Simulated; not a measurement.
# Y2Ge2Al2, a composed functional: a self-consistent calculation at fixed positions

Program: an electronic-structure code (development build), plane waves with its own PAW datasets. The cell is a known structure type with other elements put in, then strained and with its atoms displaced. It was generated, and needn't be a real material.

## Input

Lengths are in Å, energies in eV and positions fractional. Keys for the starting density, mixing and convergence are left out.

```yaml
crystal:
  lattice:
    - [4.064475, 0.041393, -0.041054]
    - [1.978883, -5.321404, 0.061072]
    - [0.058666, 0.090463, -5.893256]
  atoms:
    - { symbol: "Y", position: [0.328018, 0.366519, 0.74669] }
    - { symbol: "Y", position: [0.678363, 0.596829, 0.255364] }
    - { symbol: Ge, position: [0.626808, 0.820835, 0.740235] }
    - { symbol: Ge, position: [0.40562, 0.197058, 0.247612] }
    - { symbol: Al, position: [0.990434, 0.00421, 0.000203] }
    - { symbol: Al, position: [0.014799, 0.0006, 0.5137] }
kpoints:
  mp_grid: { grid: [5, 4, 3], shift: [0.0, 0.0, 0.0] }
magnetization:
  spin_polarized: false
scf:
  occupations: { method: fermi_dirac }
  lower_state_search: "off"
hamiltonian:
  pseudopotentials: { kind: paw }
  xc: { exchange: pbe, correlation: lyp }
basis:
  ecutwfc: 420
```

## Result

- Free energy: -17364.2480 eV per cell, -2894.0413 eV per atom (its zero depends on the PAW datasets)
- Energy extrapolated to zero smearing: -17364.2100 eV per cell
- Valence electrons: 56
- k-points at the start of the run: 31
- Spin: not polarised

Electrons near each atom are the smooth valence density's integral over a sphere (radii in Å: Y 1.40, Ge 1.40, Al 1.40). The spheres may overlap, only waves up to 11 Å⁻¹ are summed, and the values aren't ionic charges.

| Atom | Electrons |
|---|---|
| Y 1 | 8.91 |
| Y 2 | 8.89 |
| Ge 3 | 13.15 |
| Ge 4 | 13.14 |
| Al 5 | 2.12 |
| Al 6 | 2.14 |

Long-wave Fourier components of the smooth valence density, as its integral over the cell times exp(-iG·r), in electrons:

| h k l | d, Å | Re | Im |
|---|---|---|---|
| 0 0 1 | 5.890 | -1.06 | 0.17 |
| 0 1 0 | 5.339 | 0.50 | -2.04 |
| 0 1 -1 | 4.017 | 11.6 | -3.18 |
| 0 1 1 | 3.898 | -11.4 | 1.47 |
| 1 0 0 | 3.823 | -20.6 | 1.79 |
| 1 1 0 | 3.773 | -20.2 | 2.69 |
| 1 0 1 | 3.250 | -2.38 | 0.71 |
| 1 1 1 | 3.188 | -0.85 | -2.00 |
| 1 1 -1 | 3.166 | 1.88 | 2.92 |
| 1 0 -1 | 3.165 | 3.40 | -1.67 |
| 0 0 2 | 2.945 | -28.5 | -1.45 |
| 1 -1 0 | 2.704 | 14.5 | -1.42 |
| 0 2 0 | 2.670 | -11.3 | 1.69 |
| 1 2 0 | 2.652 | 9.46 | 1.13 |

This state isn't known to be the ground state.
